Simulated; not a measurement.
# O4Ca2Ni2Cl2, PBE +U: a self-consistent calculation at fixed positions

Program: an electronic-structure code (development build), plane waves with its own PAW datasets. The cell is a known structure type with other elements put in, at an estimated volume. It was generated, and needn't be a real material.

## Input

Lengths are in Å, energies in eV and positions fractional. Keys for the starting density, mixing and convergence are left out.

```yaml
crystal:
  lattice:
    - [0.0, 3.81613366, 0.0]
    - [4.98400193, -1.90806683, 0.0]
    - [2.03189152, 0.0, -8.4439627]
  atoms:
    - { symbol: O, position: [0.6815, 0.363, 0.9461], spin: 0.0 }
    - { symbol: O, position: [0.3185, 0.637, 0.0539], spin: 0.0 }
    - { symbol: Ca, position: [0.6079, 0.2158, 0.7065], spin: 0.0 }
    - { symbol: Ca, position: [0.3921, 0.7842, 0.2935], spin: 0.0 }
    - { symbol: Ni, position: [0.1372, 0.2744, 0.9999], spin: 2.0 }
    - { symbol: Ni, position: [0.8628, 0.7256, 0.0001], spin: 2.0 }
    - { symbol: Cl, position: [0.3354, 0.6708, 0.6245], spin: 0.0 }
    - { symbol: Cl, position: [0.6646, 0.3292, 0.3755], spin: 0.0 }
    - { symbol: O, position: [0.0253, 0.0506, 0.8367], spin: 0.0 }
    - { symbol: O, position: [0.9747, 0.9494, 0.1633], spin: 0.0 }
kpoints:
  mp_grid: { grid: [5, 4, 2], shift: [0.5, 0.5, 0.0] }
magnetization:
  spin_polarized: true
scf:
  occupations: { method: fermi_dirac }
  lower_state_search: "off"
hamiltonian:
  pseudopotentials: { kind: paw }
  xc: pbe
  hubbard:
    projectors: all-electron-ortho-atomic
    sites: [{ species: Ni, l: d, u_eff: 6.36 }]
basis:
  ecutwfc: 420
```

## Result

- Free energy: -19743.9895 eV per cell, -1974.3990 eV per atom (its zero depends on the PAW datasets)
- Energy extrapolated to zero smearing: -19743.9369 eV per cell
- Valence electrons: 94
- k-points at the start of the run: 20
- Spin: collinear
- Total spin moment of the cell: about 2.0 μB

Electrons near each atom are the smooth valence density's integral over a sphere (radii in Å: O 0.95, Ca 1.40, Ni 1.38, Cl 1.28). The spheres may overlap, only waves up to 11 Å⁻¹ are summed, and the values aren't ionic charges. The spin moments are the program's own, from other spheres that don't overlap.

| Atom | Electrons | Spin moment, μB |
|---|---|---|
| O 1 | 5.62 | -0.28 |
| O 2 | 5.62 | -0.28 |
| Ca 3 | 8.55 | 0.00 |
| Ca 4 | 8.55 | 0.00 |
| Ni 5 | 17.98 | 1.39 |
| Ni 6 | 17.98 | 1.39 |
| Cl 7 | 6.25 | -0.01 |
| Cl 8 | 6.25 | -0.01 |
| O 9 | 5.66 | -0.17 |
| O 10 | 5.66 | -0.17 |

Long-wave Fourier components of the smooth valence density, as its integral over the cell times exp(-iG·r), in electrons:

| h k l | d, Å | Re | Im |
|---|---|---|---|
| 0 0 1 | 8.444 | 37.3 | 0.00 |
| 0 1 0 | 4.846 | -3.46 | 0.00 |
| 0 1 1 | 4.705 | 9.82 | 0.00 |
| 0 0 2 | 4.222 | 21.5 | 0.00 |
| 0 1 -1 | 3.833 | -15.3 | 0.00 |
| 0 1 2 | 3.632 | -7.42 | 0.00 |
| 1 0 0 | 3.551 | 9.97 | 0.00 |
| 1 -1 0 | 3.551 | 9.97 | 0.00 |
| 1 0 1 | 3.378 | 21.0 | 0.00 |
| 1 -1 -1 | 3.378 | 21.0 | 0.00 |
| 1 0 -1 | 3.177 | 28.3 | 0.00 |
| 1 -1 1 | 3.177 | 28.3 | 0.00 |
| 0 1 -2 | 2.868 | -21.2 | 0.00 |
| 1 0 2 | 2.840 | 11.5 | 0.00 |

This state isn't known to be the ground state.
